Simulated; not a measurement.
# SmO6MoBa2, PBE: a self-consistent calculation at fixed positions

Program: an electronic-structure code (development build), plane waves with its own PAW datasets. The cell is strained, with displaced atoms. It was generated, and needn't be a real material.

## Input

Lengths are in Å, energies in eV and positions fractional. Keys for the starting density, mixing and convergence are left out.

```yaml
crystal:
  lattice:
    - [0.050412, 5.877876, 0.057598]
    - [5.786488, 0.050412, 0.135505]
    - [2.822296, 2.923273, -4.069861]
  atoms:
    - { symbol: Sm, position: [0.49316, 0.466976, 0.022745] }
    - { symbol: O, position: [0.246956, 0.230697, 0.527365] }
    - { symbol: O, position: [0.761766, 0.761567, 0.476605] }
    - { symbol: Mo, position: [0.000506, 0.024185, 0.994644] }
    - { symbol: Ba, position: [0.743491, 0.248535, 0.505648] }
    - { symbol: Ba, position: [0.247087, 0.735216, 0.494755] }
    - { symbol: O, position: [0.240417, 0.243586, 0.989463] }
    - { symbol: O, position: [0.223727, 0.780264, 0.992153] }
    - { symbol: O, position: [0.777615, 0.759003, 0.978845] }
    - { symbol: O, position: [0.745614, 0.233393, 0.021657] }
kpoints:
  mp_grid: { grid: [4, 4, 4], shift: [0.5, 0.5, 0.5] }
magnetization:
  spin_polarized: true
scf:
  occupations: { method: fermi_dirac, width: 0.0776 }
hamiltonian:
  pseudopotentials: { kind: paw }
  xc: pbe
basis:
  ecutwfc: 420
```

## Result

- Free energy: -28514.5005 eV per cell, -2851.4501 eV per atom (its zero depends on the PAW datasets)
- Energy extrapolated to zero smearing: -28514.4479 eV per cell
- Valence electrons: 86
- k-points at the start of the run: 32
- Spin: collinear
- Total spin moment of the cell: about 6.0 μB

Electrons near each atom are the smooth valence density's integral over a sphere (radii in Å: Sm 1.40, O 0.95, Mo 1.40, Ba 1.40). The spheres may overlap, only waves up to 11 Å⁻¹ are summed, and the values aren't ionic charges. The spin moments are the program's own, from other spheres that don't overlap.

| Atom | Electrons | Spin moment, μB |
|---|---|---|
| Sm 1 | 14.39 | 4.72 |
| O 2 | 5.77 | -0.02 |
| O 3 | 5.69 | -0.01 |
| Mo 4 | 13.60 | 0.42 |
| Ba 5 | 7.40 | 0.01 |
| Ba 6 | 7.40 | 0.01 |
| O 7 | 5.79 | -0.01 |
| O 8 | 5.72 | -0.01 |
| O 9 | 5.68 | -0.02 |
| O 10 | 5.84 | -0.03 |

Long-wave Fourier components of the smooth valence density, as its integral over the cell times exp(-iG·r), in electrons:

| h k l | d, Å | Re | Im |
|---|---|---|---|
| 0 1 0 | 4.855 | 1.22 | -4.03 |
| 1 0 0 | 4.844 | 0.81 | -0.53 |
| 1 0 1 | 4.758 | 2.09 | 1.58 |
| 0 1 1 | 4.649 | 0.72 | -1.89 |
| 0 0 1 | 4.162 | 20.5 | -0.53 |
| 1 1 1 | 4.156 | 20.6 | -1.27 |
| 1 -1 0 | 4.087 | 20.7 | -2.64 |
| 1 1 0 | 3.012 | 13.9 | 2.67 |
| 1 -1 1 | 2.945 | 13.8 | -1.21 |
| 2 0 1 | 2.938 | 14.0 | -1.68 |
| 0 2 1 | 2.891 | 12.9 | 1.68 |
| 1 -1 -1 | 2.888 | 13.3 | -2.03 |
| 1 1 2 | 2.875 | 13.2 | -1.68 |
| 0 1 -1 | 2.548 | -0.16 | -3.85 |

This state isn't known to be the ground state. An open f shell has many self-consistent states, and a run often ends in a higher one.
